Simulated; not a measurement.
# SeRb2, PBE with spin-orbit coupling: a self-consistent calculation at fixed positions

Program: an electronic-structure code (development build), plane waves with its own PAW datasets. The cell matches entry 1535077 of the Crystallography Open Database, at 1.010 times its volume per atom.

## Input

Lengths are in Å, energies in eV and positions fractional. Keys for the starting density, mixing and convergence are left out.

```yaml
crystal:
  lattice:
    - [0.0, 4.02263451, 4.02263451]
    - [4.02263451, 0.0, 4.02263451]
    - [4.02263451, 4.02263451, 0.0]
  atoms:
    - { symbol: Se, position: [0.0, 0.0, 0.0] }
    - { symbol: Rb, position: [0.25, 0.25, 0.25] }
    - { symbol: Rb, position: [0.75, 0.75, 0.75] }
kpoints:
  mp_grid: { grid: [4, 4, 4], shift: [0.0, 0.0, 0.0] }
magnetization:
  noncollinear: true
  spin_orbit: true
scf:
  occupations: { method: fermi_dirac }
hamiltonian:
  pseudopotentials: { kind: paw_fr }
  xc: pbe
basis:
  ecutwfc: 420
```

## Result

- Free energy: -12008.1559 eV per cell, -4002.7186 eV per atom (its zero depends on the PAW datasets)
- Energy extrapolated to zero smearing: -12008.1559 eV per cell
- Valence electrons: 34
- k-points at the start of the run: 8
- Spin: spinor wavefunctions, with every site's spin moment under 0.01 μB

Electrons near each atom are the smooth valence density's integral over a sphere (radii in Å: Se 1.40, Rb 1.40). The spheres may overlap, only waves up to 11 Å⁻¹ are summed, and the values aren't ionic charges.

| Atom | Electrons |
|---|---|
| Se 1 | 14.96 |
| Rb 2 | 7.45 |
| Rb 3 | 7.45 |

Long-wave Fourier components of the smooth valence density, as its integral over the cell times exp(-iG·r), in electrons:

| h k l | d, Å | Re | Im |
|---|---|---|---|
| 0 0 1 | 4.645 | 13.8 | 0.00 |
| 0 1 0 | 4.645 | 13.8 | 0.00 |
| 1 0 0 | 4.645 | 13.8 | 0.00 |
| 1 1 1 | 4.645 | 13.8 | 0.00 |
| 0 1 1 | 4.023 | 1.68 | 0.00 |
| 1 0 1 | 4.023 | 1.68 | 0.00 |
| 1 1 0 | 4.023 | 1.68 | 0.00 |
| 1 2 1 | 2.844 | 18.2 | 0.00 |
| 2 1 1 | 2.844 | 18.2 | 0.00 |
| 0 1 -1 | 2.844 | 18.2 | 0.00 |
| 1 0 -1 | 2.844 | 18.2 | 0.00 |
| 1 1 2 | 2.844 | 18.2 | 0.00 |
| 1 -1 0 | 2.844 | 18.2 | 0.00 |
| 0 1 2 | 2.426 | 9.17 | 0.00 |

This state isn't known to be the ground state.
